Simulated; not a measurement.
# Ir6B4Ce2, r2SCAN: a self-consistent calculation at fixed positions

Program: an electronic-structure code (development build), plane waves with its own PAW datasets. The cell matches entry 1510964 of the Crystallography Open Database, at 1.015 times its volume per atom.

## Input

Lengths are in Å, energies in eV and positions fractional. Keys for the starting density, mixing and convergence are left out.

```yaml
crystal:
  lattice:
    - [11.09621014, 0.0, 0.0]
    - [-2.77405254, 4.8047997, 0.0]
    - [0.0, 0.0, 3.08161053]
  atoms:
    - { symbol: Ir, position: [0.25, 0.0, 0.5], spin: 1.0 }
    - { symbol: Ir, position: [0.75, 0.0, 0.5], spin: 1.0 }
    - { symbol: Ir, position: [0.25, 0.5, 0.5], spin: 1.0 }
    - { symbol: Ir, position: [0.75, 0.5, 0.5], spin: 1.0 }
    - { symbol: Ir, position: [0.0, 0.5, 0.5], spin: 1.0 }
    - { symbol: Ir, position: [0.5, 0.5, 0.5], spin: 1.0 }
    - { symbol: B, position: [0.16665, 0.6667, 0.0], spin: 0.0 }
    - { symbol: B, position: [0.66665, 0.6667, 0.0], spin: 0.0 }
    - { symbol: B, position: [0.3333, 0.3333, 0.0], spin: 0.0 }
    - { symbol: B, position: [0.8333, 0.3333, 0.0], spin: 0.0 }
    - { symbol: Ce, position: [0.0, 0.0, 0.0], spin: 1.0 }
    - { symbol: Ce, position: [0.5, 0.0, 0.0], spin: 1.0 }
kpoints:
  mp_grid: { grid: [2, 4, 6], shift: [0.5, 0.0, 0.0] }
magnetization:
  spin_polarized: true
scf:
  occupations: { method: fermi_dirac, width: 0.0713 }
hamiltonian:
  pseudopotentials: { kind: paw }
  xc: r2scan
basis:
  ecutwfc: 500
```

## Result

- Free energy: -85506.9541 eV per cell, -7125.5795 eV per atom (its zero depends on the PAW datasets)
- Energy extrapolated to zero smearing: -85506.9081 eV per cell
- Valence electrons: 138
- k-points at the start of the run: 16
- Spin: collinear
- Total spin moment of the cell: about 1.4 μB

Electrons near each atom are the smooth valence density's integral over a sphere (radii in Å: Ir 1.40, B 1.15, Ce 1.40). The spheres may overlap, only waves up to 11 Å⁻¹ are summed, and the values aren't ionic charges. The spin moments are the program's own, from other spheres that don't overlap.

| Atom | Electrons | Spin moment, μB |
|---|---|---|
| Ir 1 | 16.33 | -0.05 |
| Ir 2 | 16.33 | -0.05 |
| Ir 3 | 16.33 | -0.05 |
| Ir 4 | 16.33 | -0.05 |
| Ir 5 | 16.33 | -0.09 |
| Ir 6 | 16.33 | -0.09 |
| B 7 | 3.15 | -0.01 |
| B 8 | 3.15 | -0.01 |
| B 9 | 3.15 | -0.01 |
| B 10 | 3.15 | -0.01 |
| Ce 11 | 9.45 | 0.83 |
| Ce 12 | 9.45 | 0.83 |

Long-wave Fourier components of the smooth valence density, as its integral over the cell times exp(-iG·r), in electrons:

| h k l | d, Å | Re | Im |
|---|---|---|---|
| 2 -1 0 | 4.805 | -15.6 | 0.00 |
| 2 0 0 | 4.805 | -15.6 | 0.00 |
| 0 1 0 | 4.805 | -15.6 | 0.00 |
| 0 0 1 | 3.082 | -46.2 | 0.00 |
| 4 -1 0 | 2.774 | -6.15 | 0.00 |
| 2 -2 0 | 2.774 | -6.14 | 0.00 |
| 2 1 0 | 2.774 | -6.15 | 0.00 |
| 2 -1 1 | 2.594 | 21.5 | 0.00 |
| 2 -1 -1 | 2.594 | 21.5 | 0.00 |
| 2 0 1 | 2.594 | 21.5 | 0.00 |
| 2 0 -1 | 2.594 | 21.5 | 0.00 |
| 0 1 1 | 2.594 | 21.5 | 0.00 |
| 0 1 -1 | 2.594 | 21.5 | 0.00 |
| 4 -2 0 | 2.402 | 49.7 | 0.00 |

This state isn't known to be the ground state. An open f shell has many self-consistent states, and a run often ends in a higher one.
